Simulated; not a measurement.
# Hg4Tb4, PBE: a self-consistent calculation at fixed positions

Program: an electronic-structure code (development build), plane waves with its own PAW datasets. The cell is strained, with displaced atoms. It was generated, and needn't be a real material.

## Input

Lengths are in Å, energies in eV and positions fractional. Keys for the starting density, mixing and convergence are left out.

```yaml
crystal:
  lattice:
    - [3.75608, 3.691313, -3.596457]
    - [-3.72838, 3.779676, 3.712522]
    - [3.807453, 0.071883, 3.719712]
  atoms:
    - { symbol: Hg, position: [0.023202, 0.95836, 0.074284] }
    - { symbol: Hg, position: [0.436037, 0.505781, 0.990958] }
    - { symbol: Hg, position: [0.684371, 0.244312, 0.537832] }
    - { symbol: Hg, position: [0.283109, 0.872844, 0.418163] }
    - { symbol: Tb, position: [0.269206, 0.270474, 0.556446] }
    - { symbol: Tb, position: [0.753755, 0.736735, 0.430452] }
    - { symbol: Tb, position: [0.563423, 0.012846, 0.020223] }
    - { symbol: Tb, position: [0.012708, 0.44272, 0.014259] }
kpoints:
  mp_grid: { grid: [3, 3, 4], shift: [0.0, 0.0, 0.5] }
magnetization:
  spin_polarized: false
scf:
  occupations: { method: fermi_dirac }
  lower_state_search: "off"
hamiltonian:
  pseudopotentials: { kind: paw }
  xc: pbe
basis:
  ecutwfc: 420
```

## Result

- Free energy: -95009.4310 eV per cell, -11876.1789 eV per atom (its zero depends on the PAW datasets)
- Energy extrapolated to zero smearing: -95007.8077 eV per cell
- Valence electrons: 156
- k-points at the start of the run: 18
- Spin: not polarised

Electrons near each atom are the smooth valence density's integral over a sphere (radii in Å: Hg 1.40, Tb 1.40). The spheres may overlap, only waves up to 11 Å⁻¹ are summed, and the values aren't ionic charges.

| Atom | Electrons |
|---|---|
| Hg 1 | 18.81 |
| Hg 2 | 18.80 |
| Hg 3 | 18.78 |
| Hg 4 | 18.83 |
| Tb 5 | 17.04 |
| Tb 6 | 16.96 |
| Tb 7 | 17.00 |
| Tb 8 | 16.97 |

Long-wave Fourier components of the smooth valence density, as its integral over the cell times exp(-iG·r), in electrons:

| h k l | d, Å | Re | Im |
|---|---|---|---|
| 0 1 0 | 6.128 | 9.91 | -6.86 |
| 1 0 0 | 6.028 | -9.88 | -5.38 |
| 0 0 1 | 5.320 | 3.14 | -15.7 |
| 1 -1 0 | 5.229 | 3.04 | -4.76 |
| 1 0 1 | 4.062 | 10.7 | -11.7 |
| 0 1 1 | 4.034 | 12.6 | -9.63 |
| 0 1 -1 | 4.000 | -29.1 | 17.0 |
| 1 0 -1 | 3.920 | 10.2 | 3.88 |
| 1 -1 1 | 3.774 | -5.54 | 23.7 |
| 1 1 0 | 3.734 | -1.87 | 6.20 |
| 1 -1 -1 | 3.685 | 4.65 | 24.7 |
| 1 -2 0 | 3.180 | -17.0 | -29.1 |
| 2 -1 0 | 3.138 | 6.00 | -15.3 |
| 1 1 1 | 3.096 | -1.50 | 7.52 |

This state isn't known to be the ground state.
